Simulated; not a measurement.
# ZrSe4Ag2Cs2, PBEsol: a self-consistent calculation at fixed positions

Program: an electronic-structure code (development build), plane waves with its own PAW datasets. The cell is a known structure type with other elements put in, at an estimated volume. It was generated, and needn't be a real material.

## Input

Lengths are in Å, energies in eV and positions fractional. Keys for the starting density, mixing and convergence are left out.

```yaml
crystal:
  lattice:
    - [6.241291, 0.0, 0.0]
    - [3.120646, -7.271277, 0.0]
    - [0.0, 0.0, -6.250881]
  atoms:
    - { symbol: Zr, position: [0.0, 0.0, 0.0] }
    - { symbol: Se, position: [0.13618, 0.21242, 0.24098] }
    - { symbol: Se, position: [0.86382, 0.78758, 0.24098] }
    - { symbol: Se, position: [0.3486, 0.78758, 0.75902] }
    - { symbol: Se, position: [0.6514, 0.21242, 0.75902] }
    - { symbol: Ag, position: [0.0, 0.0, 0.5] }
    - { symbol: Ag, position: [0.5, 0.0, 0.0] }
    - { symbol: Cs, position: [0.5, 0.5, 0.2603] }
    - { symbol: Cs, position: [0.0, 0.5, 0.7397] }
kpoints:
  mp_grid: { grid: [3, 3, 3], shift: [0.0, 0.5, 0.0] }
magnetization:
  spin_polarized: false
scf:
  occupations: { method: fermi_dirac, width: 0.0352 }
  lower_state_search: "off"
hamiltonian:
  pseudopotentials: { kind: paw }
  xc: pbesol
basis:
  ecutwfc: 420
```

## Result

- Free energy: -52050.2906 eV per cell, -5783.3656 eV per atom (its zero depends on the PAW datasets)
- Energy extrapolated to zero smearing: -52050.2906 eV per cell
- Valence electrons: 132
- k-points at the start of the run: 8
- Spin: not polarised

Electrons near each atom are the smooth valence density's integral over a sphere (radii in Å: Zr 1.40, Se 1.40, Ag 1.40, Cs 1.40). The spheres may overlap, only waves up to 11 Å⁻¹ are summed, and the values aren't ionic charges.

| Atom | Electrons |
|---|---|
| Zr 1 | 10.01 |
| Se 2 | 15.02 |
| Se 3 | 15.02 |
| Se 4 | 15.02 |
| Se 5 | 15.02 |
| Ag 6 | 18.04 |
| Ag 7 | 18.05 |
| Cs 8 | 6.68 |
| Cs 9 | 6.68 |

Long-wave Fourier components of the smooth valence density, as its integral over the cell times exp(-iG·r), in electrons:

| h k l | d, Å | Re | Im |
|---|---|---|---|
| 0 1 0 | 7.271 | 45.1 | 0.00 |
| 0 0 1 | 6.251 | 12.3 | 0.00 |
| 1 0 0 | 5.735 | 11.6 | 0.00 |
| 1 1 0 | 5.735 | 11.6 | 0.00 |
| 0 1 1 | 4.740 | 9.94 | 0.00 |
| 0 1 -1 | 4.740 | 9.94 | 0.00 |
| 1 0 1 | 4.226 | -22.3 | -22.3 |
| 1 0 -1 | 4.226 | -22.3 | 22.3 |
| 1 1 1 | 4.226 | -22.3 | 22.3 |
| 1 1 -1 | 4.226 | -22.3 | -22.3 |
| 1 2 0 | 3.828 | 6.26 | 0.00 |
| 1 -1 0 | 3.828 | 6.26 | 0.00 |
| 0 2 0 | 3.636 | 0.39 | 0.00 |
| 1 2 1 | 3.265 | -20.4 | 48.6 |

This state isn't known to be the ground state.
